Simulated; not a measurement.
# Tm2Co4, PBEsol: a self-consistent calculation at fixed positions

Program: an electronic-structure code (development build), plane waves with its own PAW datasets. The cell is a known structure type with other elements put in, at an estimated volume. It was generated, and needn't be a real material.

## Input

Lengths are in Å, energies in eV and positions fractional. Keys for the starting density, mixing and convergence are left out.

```yaml
crystal:
  lattice:
    - [0.0, 3.54645, 3.54645]
    - [3.54645, 0.0, 3.54645]
    - [3.54645, 3.54645, 0.0]
  atoms:
    - { symbol: Tm, position: [0.0, 0.0, 0.0] }
    - { symbol: Tm, position: [0.25, 0.25, 0.25] }
    - { symbol: Co, position: [0.625, 0.625, 0.625] }
    - { symbol: Co, position: [0.125, 0.625, 0.625] }
    - { symbol: Co, position: [0.625, 0.625, 0.125] }
    - { symbol: Co, position: [0.625, 0.125, 0.625] }
kpoints:
  mp_grid: { grid: [5, 5, 5], shift: [0.0, 0.0, 0.0] }
magnetization:
  spin_polarized: false
scf:
  occupations: { method: fermi_dirac, width: 0.1341 }
  lower_state_search: "off"
hamiltonian:
  pseudopotentials: { kind: paw }
  xc: pbesol
basis:
  ecutwfc: 420
```

## Result

- Free energy: -45963.6316 eV per cell, -7660.6053 eV per atom (its zero depends on the PAW datasets)
- Energy extrapolated to zero smearing: -45962.8418 eV per cell
- Valence electrons: 114
- k-points at the start of the run: 10
- Spin: not polarised

Electrons near each atom are the smooth valence density's integral over a sphere (radii in Å: Tm 1.40, Co 1.39). The spheres may overlap, only waves up to 11 Å⁻¹ are summed, and the values aren't ionic charges.

| Atom | Electrons |
|---|---|
| Tm 1 | 20.99 |
| Tm 2 | 20.99 |
| Co 3 | 16.74 |
| Co 4 | 16.74 |
| Co 5 | 16.74 |
| Co 6 | 16.74 |

Long-wave Fourier components of the smooth valence density, as its integral over the cell times exp(-iG·r), in electrons:

| h k l | d, Å | Re | Im |
|---|---|---|---|
| 0 0 1 | 4.095 | -1.96 | 1.96 |
| 0 1 0 | 4.095 | -1.96 | 1.96 |
| 1 0 0 | 4.095 | -1.96 | 1.96 |
| 1 1 1 | 4.095 | -1.96 | -1.96 |
| 0 1 -1 | 2.508 | 27.9 | 0.00 |
| 1 0 -1 | 2.508 | 27.9 | 0.00 |
| 1 1 2 | 2.508 | 27.9 | 0.00 |
| 1 2 1 | 2.508 | 27.9 | 0.00 |
| 1 -1 0 | 2.508 | 27.9 | 0.00 |
| 2 1 1 | 2.508 | 27.9 | 0.00 |
| 0 1 2 | 2.139 | 26.6 | 26.6 |
| 0 2 1 | 2.139 | 26.6 | 26.6 |
| 1 0 2 | 2.139 | 26.6 | 26.6 |
| 1 1 -1 | 2.139 | 26.6 | -26.6 |

This state isn't known to be the ground state.
